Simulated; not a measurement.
# Bi2, PBE: a self-consistent calculation at fixed positions

Program: an electronic-structure code (development build), plane waves with its own PAW datasets. The cell is a known structure type with other elements put in, then strained and with its atoms displaced. It was generated, and needn't be a real material.

## Input

Lengths are in Å, energies in eV and positions fractional. Keys for the starting density, mixing and convergence are left out.

```yaml
crystal:
  lattice:
    - [1.825378, 3.096097, -0.044829]
    - [-1.776921, 3.06812, 0.007261]
    - [-0.081532, -0.033949, 5.602279]
  atoms:
    - { symbol: Bi, position: [0.294062, 0.364512, 0.245442] }
    - { symbol: Bi, position: [0.672352, 0.633604, 0.743754] }
kpoints:
  mp_grid: { grid: [6, 6, 3], shift: [0.0, 0.5, 0.5] }
magnetization:
  spin_polarized: false
scf:
  occupations: { method: fermi_dirac }
  lower_state_search: "off"
hamiltonian:
  pseudopotentials: { kind: paw }
  xc: pbe
basis:
  ecutwfc: 420
```

## Result

- Free energy: -24792.8346 eV per cell, -12396.4173 eV per atom (its zero depends on the PAW datasets)
- Energy extrapolated to zero smearing: -24792.8104 eV per cell
- Valence electrons: 30
- k-points at the start of the run: 54
- Spin: not polarised

Electrons near each atom are the smooth valence density's integral over a sphere (radii in Å: Bi 1.40). The spheres may overlap, only waves up to 11 Å⁻¹ are summed, and the values aren't ionic charges.

| Atom | Electrons |
|---|---|
| Bi 1 | 12.73 |
| Bi 2 | 12.73 |

Long-wave Fourier components of the smooth valence density, as its integral over the cell times exp(-iG·r), in electrons:

| h k l | d, Å | Re | Im |
|---|---|---|---|
| 0 0 1 | 5.600 | -0.13 | 0.00 |
| 1 0 0 | 3.130 | -6.09 | -0.65 |
| 0 1 0 | 3.088 | -10.8 | -0.06 |
| 1 1 0 | 3.082 | -7.17 | -0.80 |
| 0 0 2 | 2.800 | -14.5 | -0.98 |
| 1 0 -1 | 2.769 | 13.3 | 0.95 |
| 0 1 1 | 2.726 | -10.5 | -0.42 |
| 1 1 -1 | 2.713 | -12.4 | -0.96 |
| 1 0 1 | 2.697 | -12.7 | -1.78 |
| 1 1 1 | 2.687 | 12.2 | 1.79 |
| 0 1 -1 | 2.683 | 10.4 | -0.29 |
| 1 0 -2 | 2.120 | 3.55 | 0.13 |
| 0 1 2 | 2.094 | 6.37 | 0.47 |
| 1 1 -2 | 2.085 | 4.31 | 0.19 |

This state isn't known to be the ground state.
